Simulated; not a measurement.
# Y2Rh4, r2SCAN: a self-consistent calculation at fixed positions

Program: an electronic-structure code (development build), plane waves with its own PAW datasets. The cell is a known structure type with other elements put in, then strained and with its atoms displaced. It was generated, and needn't be a real material.

## Input

Lengths are in Å, energies in eV and positions fractional. Keys for the starting density, mixing and convergence are left out.

```yaml
crystal:
  lattice:
    - [0.02908, 3.799179, 3.855944]
    - [3.854553, 0.178042, 3.706982]
    - [3.908609, 3.704272, 0.123987]
  atoms:
    - { symbol: "Y", position: [0.012587, 0.017166, 0.988254] }
    - { symbol: "Y", position: [0.258646, 0.236588, 0.26687] }
    - { symbol: Rh, position: [0.64233, 0.615302, 0.627676] }
    - { symbol: Rh, position: [0.126868, 0.622127, 0.615044] }
    - { symbol: Rh, position: [0.609718, 0.606877, 0.145393] }
    - { symbol: Rh, position: [0.60669, 0.114903, 0.642328] }
kpoints:
  mp_grid: { grid: [4, 4, 4], shift: [0.5, 0.5, 0.0] }
magnetization:
  spin_polarized: false
scf:
  occupations: { method: fermi_dirac }
  lower_state_search: "off"
hamiltonian:
  pseudopotentials: { kind: paw }
  xc: r2scan
basis:
  ecutwfc: 500
```

## Result

- Free energy: -33384.8684 eV per cell, -5564.1447 eV per atom (its zero depends on the PAW datasets)
- Energy extrapolated to zero smearing: -33384.8044 eV per cell
- Valence electrons: 90
- k-points at the start of the run: 32
- Spin: not polarised

Electrons near each atom are the smooth valence density's integral over a sphere (radii in Å: Y 1.40, Rh 1.40). The spheres may overlap, only waves up to 11 Å⁻¹ are summed, and the values aren't ionic charges.

| Atom | Electrons |
|---|---|
| Y 1 | 8.97 |
| Y 2 | 8.95 |
| Rh 3 | 16.43 |
| Rh 4 | 16.46 |
| Rh 5 | 16.49 |
| Rh 6 | 16.51 |

Long-wave Fourier components of the smooth valence density, as its integral over the cell times exp(-iG·r), in electrons:

| h k l | d, Å | Re | Im |
|---|---|---|---|
| 1 1 1 | 4.457 | -8.50 | -15.4 |
| 1 0 0 | 4.411 | -13.2 | 9.97 |
| 0 0 1 | 4.254 | -13.1 | 11.7 |
| 0 1 0 | 4.175 | -12.2 | 9.62 |
| 0 1 1 | 3.866 | 2.37 | -0.08 |
| 1 1 0 | 3.712 | -0.41 | -1.32 |
| 1 0 1 | 3.655 | -1.63 | 1.07 |
| 2 1 1 | 2.706 | 8.77 | 3.17 |
| 1 0 -1 | 2.688 | 8.91 | -0.65 |
| 1 1 2 | 2.686 | 8.86 | 1.12 |
| 1 2 1 | 2.667 | 8.64 | 0.48 |
| 1 -1 0 | 2.627 | 8.56 | -2.48 |
| 0 1 -1 | 2.513 | 8.38 | -3.40 |
| 1 2 2 | 2.337 | 14.7 | -16.5 |

This state isn't known to be the ground state.
